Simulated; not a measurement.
# K2TeBr5, a composed functional: a self-consistent calculation at fixed positions

Program: an electronic-structure code (development build), plane waves with its own PAW datasets. The cell is a crystal's, with a point defect. It was generated, and needn't be a real material.

## Input

Lengths are in Å, energies in eV and positions fractional. Keys for the starting density, mixing and convergence are left out.

```yaml
crystal:
  lattice:
    - [0.055063, 5.284468, 5.279248]
    - [5.451333, 0.047789, 5.286522]
    - [5.453744, 5.294154, 0.045378]
  atoms:
    - { symbol: K, position: [0.241151, 0.254665, 0.254377] }
    - { symbol: K, position: [0.748153, 0.756338, 0.748233] }
    - { symbol: Te, position: [0.998016, 0.999622, 0.997752] }
    - { symbol: Br, position: [0.749, 0.239406, 0.252779] }
    - { symbol: Br, position: [0.257068, 0.758814, 0.244477] }
    - { symbol: Br, position: [0.731076, 0.265707, 0.760656] }
    - { symbol: Br, position: [0.243696, 0.248416, 0.749674] }
    - { symbol: Br, position: [0.757487, 0.750856, 0.232193] }
kpoints:
  mp_grid: { grid: [3, 3, 3], shift: [0.0, 0.5, 0.5] }
magnetization:
  spin_polarized: false
scf:
  occupations: { method: fermi_dirac }
  lower_state_search: "off"
hamiltonian:
  pseudopotentials: { kind: paw }
  xc: { exchange: slater, correlation: lda }
total_charge: 1
basis:
  ecutwfc: 420
```

## Result

- Free energy: -23299.0573 eV per cell, -2912.3822 eV per atom (its zero depends on the PAW datasets)
- Energy extrapolated to zero smearing: -23299.0559 eV per cell
- Valence electrons: 68
- k-points at the start of the run: 14
- Spin: not polarised

Electrons near each atom are the smooth valence density's integral over a sphere (radii in Å: K 1.40, Te 1.40, Br 1.40). The spheres may overlap, only waves up to 11 Å⁻¹ are summed, and the values aren't ionic charges.

| Atom | Electrons |
|---|---|
| K 1 | 7.75 |
| K 2 | 7.75 |
| Te 3 | 13.88 |
| Br 4 | 5.93 |
| Br 5 | 5.99 |
| Br 6 | 5.99 |
| Br 7 | 6.02 |
| Br 8 | 6.03 |

Long-wave Fourier components of the smooth valence density, as its integral over the cell times exp(-iG·r), in electrons:

| h k l | d, Å | Re | Im |
|---|---|---|---|
| 1 1 1 | 6.194 | 13.6 | -5.34 |
| 0 0 1 | 6.124 | 14.3 | -5.47 |
| 0 1 0 | 6.120 | 13.8 | -5.65 |
| 1 0 0 | 6.111 | 13.4 | 5.83 |
| 0 1 1 | 5.425 | 14.9 | 0.15 |
| 1 0 1 | 5.265 | 3.78 | 0.25 |
| 1 1 0 | 5.260 | 3.81 | 0.19 |
| 1 1 2 | 3.799 | 18.8 | 1.54 |
| 1 2 1 | 3.795 | 18.8 | -2.27 |
| 1 -1 0 | 3.758 | 18.8 | 0.26 |
| 1 0 -1 | 3.758 | 18.7 | 1.36 |
| 2 1 1 | 3.735 | 10.7 | 0.71 |
| 0 1 -1 | 3.708 | 10.7 | 0.80 |
| 1 2 2 | 3.274 | 9.63 | 3.79 |

This state isn't known to be the ground state.
